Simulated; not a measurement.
# As2Ir2, HSE06: a self-consistent calculation at fixed positions

Program: an electronic-structure code (development build), plane waves with its own PAW datasets. The cell is a known structure type with other elements put in, then strained and with its atoms displaced. It was generated, and needn't be a real material.

## Input

Lengths are in Å, energies in eV and positions fractional. Keys for the starting density, mixing and convergence are left out.

```yaml
crystal:
  lattice:
    - [3.59582, -0.010204, 0.004524]
    - [-1.806748, 3.119027, -0.070628]
    - [0.006306, -0.11004, 5.108002]
  atoms:
    - { symbol: As, position: [0.385442, 0.708515, 0.273234] }
    - { symbol: As, position: [0.564229, 0.253774, 0.735489] }
    - { symbol: Ir, position: [0.994946, 0.974285, 0.991077], spin: 1.0 }
    - { symbol: Ir, position: [0.03371, 0.068248, 0.509569], spin: 1.0 }
kpoints:
  mp_grid: { grid: [4, 4, 2], shift: [0, 0, 0] }
magnetization:
  spin_polarized: true
scf:
  occupations: { method: fermi_dirac }
hamiltonian:
  pseudopotentials: { kind: paw }
  xc: hse06
basis:
  ecutwfc: 420
```

## Result

The hybrid ran on the mesh above. Its free energy and density were then corrected to a 6×6×4 mesh, by adding the change that a PBE run showed between the two meshes.

- Free energy: -33585.9996 eV per cell, -8396.4999 eV per atom (its zero depends on the PAW datasets)
- Valence electrons: 64
- k-points at the start of the run: 20
- Spin: collinear, with every site's spin moment under 0.01 μB

Electrons near each atom are the smooth valence density's integral over a sphere (radii in Å: As 1.40, Ir 1.40). The spheres may overlap, only waves up to 11 Å⁻¹ are summed, and the values aren't ionic charges.

| Atom | Electrons |
|---|---|
| As 1 | 14.81 |
| As 2 | 15.52 |
| Ir 3 | 16.64 |
| Ir 4 | 17.14 |

Long-wave Fourier components of the smooth valence density, as its integral over the cell times exp(-iG·r), in electrons:

| h k l | d, Å | Re | Im |
|---|---|---|---|
| 0 0 1 | 5.104 | -3.00 | 1.73 |
| 1 -1 0 | 3.121 | 12.1 | 0.53 |
| 0 1 0 | 3.112 | 16.7 | -3.03 |
| 1 0 0 | 3.106 | 3.32 | -4.64 |
| 0 1 -1 | 2.710 | -17.3 | 1.60 |
| 1 -1 1 | 2.691 | 17.8 | -1.83 |
| 1 0 -1 | 2.677 | 11.5 | 3.28 |
| 1 -1 -1 | 2.635 | -15.5 | -5.10 |
| 1 0 1 | 2.630 | -7.41 | 2.13 |
| 0 1 1 | 2.607 | 18.8 | 7.60 |
| 0 0 2 | 2.552 | -0.58 | 0.89 |
| 0 1 -2 | 2.017 | 16.6 | -0.55 |
| 1 -1 2 | 1.999 | 13.9 | 0.41 |
| 1 0 -2 | 1.991 | 21.0 | 1.08 |

This state isn't known to be the ground state.
